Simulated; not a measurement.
# Zn2Ti4O8, PBE +U: a self-consistent calculation at fixed positions

Program: an electronic-structure code (development build), plane waves with its own PAW datasets. The cell is a known structure type with other elements put in, at an estimated volume. It was generated, and needn't be a real material.

## Input

Lengths are in Å, energies in eV and positions fractional. Keys for the starting density, mixing and convergence are left out.

```yaml
crystal:
  lattice:
    - [0.0, 4.26659035, 4.26659035]
    - [4.26659035, 0.0, 4.26659035]
    - [4.26659035, 4.26659035, 0.0]
  atoms:
    - { symbol: Zn, position: [0.125, 0.125, 0.125], spin: 0.0 }
    - { symbol: Zn, position: [0.875, 0.875, 0.875], spin: 0.0 }
    - { symbol: Ti, position: [0.5, 0.5, 0.5], spin: 1.0 }
    - { symbol: Ti, position: [0.0, 0.5, 0.5], spin: 1.0 }
    - { symbol: Ti, position: [0.5, 0.5, 0.0], spin: 1.0 }
    - { symbol: Ti, position: [0.5, 0.0, 0.5], spin: 1.0 }
    - { symbol: O, position: [0.2614, 0.2614, 0.2614], spin: 0.0 }
    - { symbol: O, position: [0.2842, 0.7386, 0.7386], spin: 0.0 }
    - { symbol: O, position: [0.2614, 0.2614, 0.7158], spin: 0.0 }
    - { symbol: O, position: [0.7386, 0.2842, 0.7386], spin: 0.0 }
    - { symbol: O, position: [0.7158, 0.2614, 0.2614], spin: 0.0 }
    - { symbol: O, position: [0.7386, 0.7386, 0.7386], spin: 0.0 }
    - { symbol: O, position: [0.2614, 0.7158, 0.2614], spin: 0.0 }
    - { symbol: O, position: [0.7386, 0.7386, 0.2842], spin: 0.0 }
kpoints:
  mp_grid: { grid: [4, 4, 4], shift: [0.0, 0.0, 0.0] }
magnetization:
  spin_polarized: true
scf:
  occupations: { method: tetrahedron }
hamiltonian:
  pseudopotentials: { kind: paw }
  xc: pbe
  hubbard:
    projectors: all-electron-ortho-atomic
    sites: [{ species: Ti, l: d, u_eff: 2.18 }]
basis:
  ecutwfc: 420
```

## Result

- Free energy: -21183.8711 eV per cell, -1513.1337 eV per atom (its zero depends on the PAW datasets)
- Valence electrons: 120
- k-points at the start of the run: 36 (the crystal's symmetry wasn't imposed)
- Spin: collinear
- Total spin moment of the cell: about 4.0 μB

Electrons near each atom are the smooth valence density's integral over a sphere (radii in Å: Zn 1.40, Ti 1.40, O 0.95). The spheres may overlap, only waves up to 11 Å⁻¹ are summed, and the values aren't ionic charges. The spin moments are the program's own, from other spheres that don't overlap.

| Atom | Electrons | Spin moment, μB |
|---|---|---|
| Zn 1 | 11.56 | 0.01 |
| Zn 2 | 11.56 | 0.01 |
| Ti 3 | 11.58 | 0.67 |
| Ti 4 | 11.58 | 0.70 |
| Ti 5 | 11.59 | 0.69 |
| Ti 6 | 11.59 | 0.69 |
| O 7 | 5.77 | 0.00 |
| O 8 | 5.77 | 0.00 |
| O 9 | 5.77 | 0.01 |
| O 10 | 5.77 | 0.01 |
| O 11 | 5.77 | 0.00 |
| O 12 | 5.77 | 0.00 |
| O 13 | 5.77 | 0.01 |
| O 14 | 5.77 | 0.01 |

Long-wave Fourier components of the smooth valence density, as its integral over the cell times exp(-iG·r), in electrons:

| h k l | d, Å | Re | Im |
|---|---|---|---|
| 0 0 1 | 4.927 | -9.43 | 0.00 |
| 0 1 0 | 4.927 | -9.43 | 0.00 |
| 1 0 0 | 4.927 | -9.36 | 0.00 |
| 1 1 1 | 4.927 | 9.42 | 0.00 |
| 0 1 -1 | 3.017 | 17.6 | 0.00 |
| 1 0 -1 | 3.017 | 17.6 | 0.00 |
| 1 1 2 | 3.017 | -17.6 | 0.00 |
| 1 2 1 | 3.017 | -17.6 | 0.00 |
| 1 -1 0 | 3.017 | 17.6 | 0.00 |
| 2 1 1 | 3.017 | -17.6 | 0.00 |
| 0 1 2 | 2.573 | -22.4 | 0.00 |
| 0 2 1 | 2.573 | -22.4 | 0.00 |
| 1 0 2 | 2.573 | -22.5 | 0.00 |
| 1 2 2 | 2.573 | -22.7 | 0.00 |

This state isn't known to be the ground state.
